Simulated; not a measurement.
# Pr3InN, r2SCAN: a self-consistent calculation at fixed positions

Program: an electronic-structure code (development build), plane waves with its own PAW datasets. The cell is strained, with displaced atoms. It was generated, and needn't be a real material.

## Input

Lengths are in Å, energies in eV and positions fractional. Keys for the starting density, mixing and convergence are left out.

```yaml
crystal:
  lattice:
    - [4.985109, -0.24707, -0.073905]
    - [-0.24707, 5.015356, 0.0896]
    - [-0.073905, 0.0896, 5.133184]
  atoms:
    - { symbol: Pr, position: [0.454962, 0.540887, 0.009111] }
    - { symbol: Pr, position: [0.000874, 0.513706, 0.454414] }
    - { symbol: Pr, position: [0.484174, 0.999016, 0.494878] }
    - { symbol: In, position: [0.027408, 0.024303, 0.980528] }
    - { symbol: "N", position: [0.464189, 0.451206, 0.486777] }
kpoints:
  mp_grid: { grid: [4, 4, 4], shift: [0.0, 0.5, 0.5] }
magnetization:
  spin_polarized: false
scf:
  occupations: { method: fermi_dirac }
  lower_state_search: standard
hamiltonian:
  pseudopotentials: { kind: paw }
  xc: r2scan
basis:
  ecutwfc: 500
```

## Result

- Free energy: -26843.3088 eV per cell, -5368.6618 eV per atom (its zero depends on the PAW datasets)
- Energy extrapolated to zero smearing: -26842.9540 eV per cell
- Valence electrons: 57
- k-points at the start of the run: 32
- Spin: not polarised

Electrons near each atom are the smooth valence density's integral over a sphere (radii in Å: Pr 1.40, In 1.40, N 1.02). The spheres may overlap, only waves up to 11 Å⁻¹ are summed, and the values aren't ionic charges.

| Atom | Electrons |
|---|---|
| Pr 1 | 10.45 |
| Pr 2 | 10.48 |
| Pr 3 | 10.50 |
| In 4 | 11.51 |
| N 5 | 4.84 |

Long-wave Fourier components of the smooth valence density, as its integral over the cell times exp(-iG·r), in electrons:

| h k l | d, Å | Re | Im |
|---|---|---|---|
| 0 0 1 | 5.129 | -2.90 | -2.59 |
| 0 1 0 | 4.995 | -2.70 | 0.26 |
| 1 0 0 | 4.966 | -2.72 | -6.38 |
| 1 -1 0 | 3.708 | 4.77 | 1.95 |
| 0 1 1 | 3.639 | 5.69 | 4.54 |
| 1 0 -1 | 3.616 | 6.05 | -1.84 |
| 1 0 1 | 3.521 | 5.93 | -1.70 |
| 0 1 -1 | 3.521 | 4.98 | -2.44 |
| 1 1 0 | 3.361 | 4.80 | -0.64 |
| 1 -1 -1 | 3.070 | 20.2 | 1.89 |
| 1 -1 1 | 2.943 | 19.1 | 5.84 |
| 1 1 1 | 2.817 | 19.2 | -1.86 |
| 1 1 -1 | 2.806 | 18.0 | -5.55 |
| 0 0 2 | 2.565 | 21.5 | 4.22 |

This state isn't known to be the ground state.
